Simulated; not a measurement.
# O4Nb2Co2Cl2, r2SCAN: a self-consistent calculation at fixed positions

Program: an electronic-structure code (development build), plane waves with its own PAW datasets. The cell is a known structure type with other elements put in, at an estimated volume. It was generated, and needn't be a real material.

## Input

Lengths are in Å, energies in eV and positions fractional. Keys for the starting density, mixing and convergence are left out.

```yaml
crystal:
  lattice:
    - [0.0, 3.630228, 0.0]
    - [4.741203, -1.815114, 0.0]
    - [1.932907, 0.0, -8.03261]
  atoms:
    - { symbol: O, position: [0.6815, 0.363, 0.9461] }
    - { symbol: O, position: [0.3185, 0.637, 0.0539] }
    - { symbol: Nb, position: [0.6079, 0.2158, 0.7065], spin: 1.0 }
    - { symbol: Nb, position: [0.3921, 0.7842, 0.2935], spin: 1.0 }
    - { symbol: Co, position: [0.1372, 0.2744, 0.9999], spin: -3.0 }
    - { symbol: Co, position: [0.8628, 0.7256, 0.0001], spin: -3.0 }
    - { symbol: Cl, position: [0.3354, 0.6708, 0.6245] }
    - { symbol: Cl, position: [0.6646, 0.3292, 0.3755] }
    - { symbol: O, position: [0.0253, 0.0506, 0.8367] }
    - { symbol: O, position: [0.9747, 0.9494, 0.1633] }
kpoints:
  mp_grid: { grid: [5, 4, 3], shift: [0.0, 0.0, 0.5] }
magnetization:
  spin_polarized: true
scf:
  occupations: { method: gaussian, width: 0.0211 }
hamiltonian:
  pseudopotentials: { kind: paw }
  xc: r2scan
basis:
  ecutwfc: 500
```

## Result

- Free energy: -23832.9279 eV per cell, -2383.2928 eV per atom (its zero depends on the PAW datasets)
- Energy extrapolated to zero smearing: -23832.9271 eV per cell
- Valence electrons: 98
- k-points at the start of the run: 31 (the crystal's symmetry wasn't imposed)
- Spin: collinear
- Total spin moment of the cell: about -0.4 μB

Electrons near each atom are the smooth valence density's integral over a sphere (radii in Å: O 0.95, Nb 1.40, Co 1.39, Cl 1.28). The spheres may overlap, only waves up to 11 Å⁻¹ are summed, and the values aren't ionic charges. The spin moments are the program's own, from other spheres that don't overlap.

| Atom | Electrons | Spin moment, μB |
|---|---|---|
| O 1 | 5.80 | 0.00 |
| O 2 | 5.82 | -0.15 |
| Nb 3 | 11.19 | 1.14 |
| Nb 4 | 11.17 | 1.10 |
| Co 5 | 17.98 | -1.46 |
| Co 6 | 17.91 | -2.38 |
| Cl 7 | 6.29 | 0.03 |
| Cl 8 | 6.29 | 0.03 |
| O 9 | 5.83 | -0.10 |
| O 10 | 5.83 | -0.14 |

Long-wave Fourier components of the smooth valence density, as its integral over the cell times exp(-iG·r), in electrons:

| h k l | d, Å | Re | Im |
|---|---|---|---|
| 0 0 1 | 8.033 | 33.9 | 0.00 |
| 0 1 0 | 4.610 | -2.19 | -0.07 |
| 0 1 1 | 4.476 | 13.3 | -0.06 |
| 0 0 2 | 4.016 | 16.6 | -0.04 |
| 0 1 -1 | 3.647 | -18.3 | -0.04 |
| 0 1 2 | 3.455 | -9.32 | -0.05 |
| 1 0 0 | 3.378 | 6.70 | 0.00 |
| 1 -1 0 | 3.378 | 6.69 | 0.00 |
| 1 0 1 | 3.214 | 17.9 | -0.04 |
| 1 -1 -1 | 3.214 | 17.9 | 0.04 |
| 1 0 -1 | 3.022 | 28.3 | 0.02 |
| 1 -1 1 | 3.022 | 28.3 | -0.02 |
| 0 1 -2 | 2.728 | -19.4 | -0.01 |
| 1 0 2 | 2.702 | 12.0 | -0.03 |

This state isn't known to be the ground state.
